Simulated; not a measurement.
# Na6I6, a composed functional: a self-consistent calculation at fixed positions

Program: an electronic-structure code (development build), plane waves with its own PAW datasets. The cell is a slab in vacuum. It was generated, and needn't be a real material.

## Input

Lengths are in Å, energies in eV and positions fractional. Keys for the starting density, mixing and convergence are left out.

```yaml
crystal:
  lattice:
    - [9.031415, 0.0, 0.0]
    - [4.645389, 11.119482, 0.0]
    - [0.0, 0.0, 16.064817]
  atoms:
    - { symbol: Na, position: [0.70655, 0.62661, 0.068773] }
    - { symbol: Na, position: [0.144159, 0.372706, 0.242311] }
    - { symbol: Na, position: [0.112218, 0.789823, 0.184913] }
    - { symbol: Na, position: [0.741416, 0.210097, 0.126866] }
    - { symbol: Na, position: [0.516327, 0.955195, 0.30073] }
    - { symbol: Na, position: [0.335426, 0.048995, 0.011492] }
    - { symbol: I, position: [0.028884, 0.992332, 0.04653] }
    - { symbol: I, position: [0.864605, 0.897708, 0.33541] }
    - { symbol: I, position: [0.427086, 0.155025, 0.160273] }
    - { symbol: I, position: [0.474237, 0.734036, 0.223326] }
    - { symbol: I, position: [0.838703, 0.316184, 0.279154] }
    - { symbol: I, position: [0.062657, 0.573611, 0.106764] }
kpoints:
  mp_grid: { grid: [2, 2, 1], shift: [0.5, 0.5, 0.0] }
magnetization:
  spin_polarized: false
scf:
  occupations: { method: gaussian, width: 0.0202 }
  lower_state_search: "off"
hamiltonian:
  pseudopotentials: { kind: paw }
  xc: { exchange: r2scan, correlation: pbe }
basis:
  ecutwfc: 500
```

## Result

- Free energy: -54111.2954 eV per cell, -4509.2746 eV per atom (its zero depends on the PAW datasets)
- Energy extrapolated to zero smearing: -54111.2954 eV per cell
- Valence electrons: 156
- k-points at the start of the run: 2
- Spin: not polarised

Electrons near each atom are the smooth valence density's integral over a sphere (radii in Å: Na 1.40, I 1.40). The spheres may overlap, only waves up to 11 Å⁻¹ are summed, and the values aren't ionic charges.

| Atom | Electrons |
|---|---|
| Na 1 | 8.10 |
| Na 2 | 8.13 |
| Na 3 | 8.16 |
| Na 4 | 8.14 |
| Na 5 | 8.15 |
| Na 6 | 8.12 |
| I 7 | 15.13 |
| I 8 | 15.12 |
| I 9 | 15.15 |
| I 10 | 15.12 |
| I 11 | 15.11 |
| I 12 | 15.14 |

Long-wave Fourier components of the smooth valence density, as its integral over the cell times exp(-iG·r), in electrons:

| h k l | d, Å | Re | Im |
|---|---|---|---|
| 0 0 1 | 16.065 | 52.9 | -113 |
| 0 1 0 | 11.120 | 24.5 | 5.62 |
| 0 1 1 | 9.143 | 8.71 | -10.8 |
| 0 1 -1 | 9.143 | 2.10 | 8.91 |
| 1 1 0 | 8.402 | -5.85 | -0.70 |
| 1 0 0 | 8.333 | 16.2 | 5.23 |
| 0 0 2 | 8.032 | -34.8 | -42.0 |
| 1 1 1 | 7.445 | -0.45 | 1.51 |
| 1 1 -1 | 7.445 | -2.68 | -10.3 |
| 1 0 1 | 7.397 | 16.9 | -22.1 |
| 1 0 -1 | 7.397 | -0.47 | -12.2 |
| 0 1 2 | 6.511 | 6.72 | 12.9 |
| 0 1 -2 | 6.511 | 11.6 | -8.98 |
| 1 1 2 | 5.806 | 8.25 | 7.13 |

This state isn't known to be the ground state.
